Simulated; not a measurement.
# Cu3RuSb4S8, r2SCAN: a self-consistent calculation at fixed positions

Program: an electronic-structure code (development build), plane waves with its own PAW datasets. The cell is a crystal's, with a point defect. It was generated, and needn't be a real material.

## Input

Lengths are in Å, energies in eV and positions fractional. Keys for the starting density, mixing and convergence are left out.

```yaml
crystal:
  lattice:
    - [6.349152, 0.034422, 0.064146]
    - [0.02168, 3.731784, 0.042239]
    - [0.154343, 0.161364, 14.690585]
  atoms:
    - { symbol: Cu, position: [0.759314, 0.756456, 0.176474] }
    - { symbol: Ru, position: [0.742469, 0.253193, 0.67597] }
    - { symbol: Cu, position: [0.246972, 0.741929, 0.325036] }
    - { symbol: Cu, position: [0.255586, 0.255015, 0.823445] }
    - { symbol: Sb, position: [0.220917, 0.240717, 0.063162] }
    - { symbol: Sb, position: [0.264995, 0.746073, 0.565456] }
    - { symbol: Sb, position: [0.742884, 0.24891, 0.438516] }
    - { symbol: Sb, position: [0.76289, 0.739356, 0.94156] }
    - { symbol: S, position: [0.608641, 0.244368, 0.09456] }
    - { symbol: S, position: [0.883316, 0.73795, 0.59999] }
    - { symbol: S, position: [0.124723, 0.254236, 0.399661] }
    - { symbol: S, position: [0.382874, 0.750002, 0.903881] }
    - { symbol: S, position: [0.128907, 0.733641, 0.175138] }
    - { symbol: S, position: [0.367111, 0.243046, 0.673189] }
    - { symbol: S, position: [0.627029, 0.74361, 0.329237] }
    - { symbol: S, position: [0.865301, 0.238503, 0.822704] }
kpoints:
  mp_grid: { grid: [3, 5, 2], shift: [0.5, 0.0, 0.0] }
magnetization:
  spin_polarized: false
scf:
  occupations: { method: fermi_dirac }
  lower_state_search: "off"
hamiltonian:
  pseudopotentials: { kind: paw }
  xc: r2scan
basis:
  ecutwfc: 500
```

## Result

- Free energy: -59030.1880 eV per cell, -3689.3867 eV per atom (its zero depends on the PAW datasets)
- Energy extrapolated to zero smearing: -59030.0955 eV per cell
- Valence electrons: 181
- k-points at the start of the run: 16
- Spin: not polarised

Electrons near each atom are the smooth valence density's integral over a sphere (radii in Å: Cu 1.40, Ru 1.40, Sb 1.40, S 1.32). The spheres may overlap, only waves up to 11 Å⁻¹ are summed, and the values aren't ionic charges.

| Atom | Electrons |
|---|---|
| Cu 1 | 18.50 |
| Ru 2 | 15.21 |
| Cu 3 | 18.65 |
| Cu 4 | 18.53 |
| Sb 5 | 12.95 |
| Sb 6 | 13.02 |
| Sb 7 | 12.96 |
| Sb 8 | 12.93 |
| S 9 | 5.34 |
| S 10 | 5.50 |
| S 11 | 5.40 |
| S 12 | 5.37 |
| S 13 | 5.41 |
| S 14 | 5.46 |
| S 15 | 5.36 |
| S 16 | 5.40 |

Long-wave Fourier components of the smooth valence density, as its integral over the cell times exp(-iG·r), in electrons:

| h k l | d, Å | Re | Im |
|---|---|---|---|
| 0 0 1 | 14.685 | 1.31 | -2.69 |
| 0 0 2 | 7.343 | -8.17 | 1.97 |
| 1 0 0 | 6.348 | 1.22 | -3.81 |
| 1 0 1 | 5.871 | 2.59 | -1.02 |
| 1 0 -1 | 5.784 | -4.10 | 4.94 |
| 0 0 3 | 4.895 | -1.85 | -0.16 |
| 1 0 2 | 4.851 | 19.3 | 1.95 |
| 1 0 -2 | 4.754 | -18.8 | 4.42 |
| 1 0 3 | 3.915 | -6.28 | -5.10 |
| 1 0 -3 | 3.839 | -5.12 | -3.45 |
| 0 1 0 | 3.731 | -1.49 | 4.43 |
| 0 0 4 | 3.671 | -31.3 | -4.31 |
| 0 1 1 | 3.635 | 41.9 | -2.39 |
| 0 1 -1 | 3.597 | -39.9 | -1.45 |

This state isn't known to be the ground state.
